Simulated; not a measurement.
# Mo10B4Si2, LDA: a self-consistent calculation at fixed positions

Program: an electronic-structure code (development build), plane waves with its own PAW datasets. The cell is strained, with displaced atoms. It was generated, and needn't be a real material.

## Input

Lengths are in Å, energies in eV and positions fractional. Keys for the starting density, mixing and convergence are left out.

```yaml
crystal:
  lattice:
    - [-0.22209, 6.335178, -0.008098]
    - [6.160521, -0.22209, 0.056792]
    - [2.917012, 3.063988, -5.379014]
  atoms:
    - { symbol: Mo, position: [0.808032, 0.313897, 0.72136] }
    - { symbol: Mo, position: [0.316675, 0.4751, 0.719953] }
    - { symbol: Mo, position: [0.47074, 0.98719, 0.722726] }
    - { symbol: Mo, position: [0.967695, 0.811192, 0.7147] }
    - { symbol: Mo, position: [0.700241, 0.51859, 0.268669] }
    - { symbol: Mo, position: [0.198045, 0.711983, 0.270987] }
    - { symbol: Mo, position: [0.033962, 0.203441, 0.274529] }
    - { symbol: Mo, position: [0.520738, 0.024279, 0.272115] }
    - { symbol: Mo, position: [0.996078, 0.00304, 0.99456] }
    - { symbol: Mo, position: [0.49513, 0.484269, 0.005763] }
    - { symbol: B, position: [0.870051, 0.381914, 0.003536] }
    - { symbol: B, position: [0.37698, 0.119984, 0.995099] }
    - { symbol: B, position: [0.11804, 0.633896, 0.00547] }
    - { symbol: B, position: [0.633158, 0.876301, 0.00224] }
    - { symbol: Si, position: [0.249173, 0.253173, 0.49222] }
    - { symbol: Si, position: [0.745286, 0.739198, 0.508731] }
kpoints:
  mp_grid: { grid: [4, 4, 4], shift: [0.5, 0.0, 0.5] }
magnetization:
  spin_polarized: false
scf:
  occupations: { method: gaussian, width: 0.1003 }
  lower_state_search: "off"
hamiltonian:
  pseudopotentials: { kind: paw }
  xc: lda
basis:
  ecutwfc: 420
```

## Result

- Free energy: -50249.7647 eV per cell, -3140.6103 eV per atom (its zero depends on the PAW datasets)
- Energy extrapolated to zero smearing: -50249.7371 eV per cell
- Valence electrons: 160
- k-points at the start of the run: 32
- Spin: not polarised

Electrons near each atom are the smooth valence density's integral over a sphere (radii in Å: Mo 1.40, B 1.15, Si 1.40). The spheres may overlap, only waves up to 11 Å⁻¹ are summed, and the values aren't ionic charges.

| Atom | Electrons |
|---|---|
| Mo 1 | 12.83 |
| Mo 2 | 12.80 |
| Mo 3 | 12.78 |
| Mo 4 | 12.83 |
| Mo 5 | 12.90 |
| Mo 6 | 12.84 |
| Mo 7 | 12.83 |
| Mo 8 | 12.85 |
| Mo 9 | 12.99 |
| Mo 10 | 13.05 |
| B 11 | 3.02 |
| B 12 | 3.11 |
| B 13 | 2.97 |
| B 14 | 3.00 |
| Si 15 | 3.99 |
| Si 16 | 3.96 |

Long-wave Fourier components of the smooth valence density, as its integral over the cell times exp(-iG·r), in electrons:

| h k l | d, Å | Re | Im |
|---|---|---|---|
| 1 0 1 | 5.461 | -2.04 | 0.40 |
| 1 0 0 | 5.453 | -0.63 | -0.28 |
| 0 0 1 | 5.403 | 12.0 | -0.53 |
| 0 1 0 | 5.387 | 0.38 | -2.19 |
| 0 1 1 | 5.301 | 0.48 | -0.75 |
| 1 -1 0 | 4.573 | 0.47 | -3.66 |
| 1 1 1 | 4.259 | -1.75 | 1.20 |
| 1 -1 1 | 3.517 | 13.5 | 1.71 |
| 1 -1 -1 | 3.465 | 13.7 | -2.04 |
| 1 1 0 | 3.364 | 14.1 | -0.38 |
| 1 1 2 | 3.326 | 14.8 | 2.34 |
| 2 0 1 | 3.162 | -15.2 | 1.02 |
| 0 1 -1 | 3.134 | -0.37 | -1.06 |
| 1 0 2 | 3.132 | 1.72 | 1.10 |

This state isn't known to be the ground state.
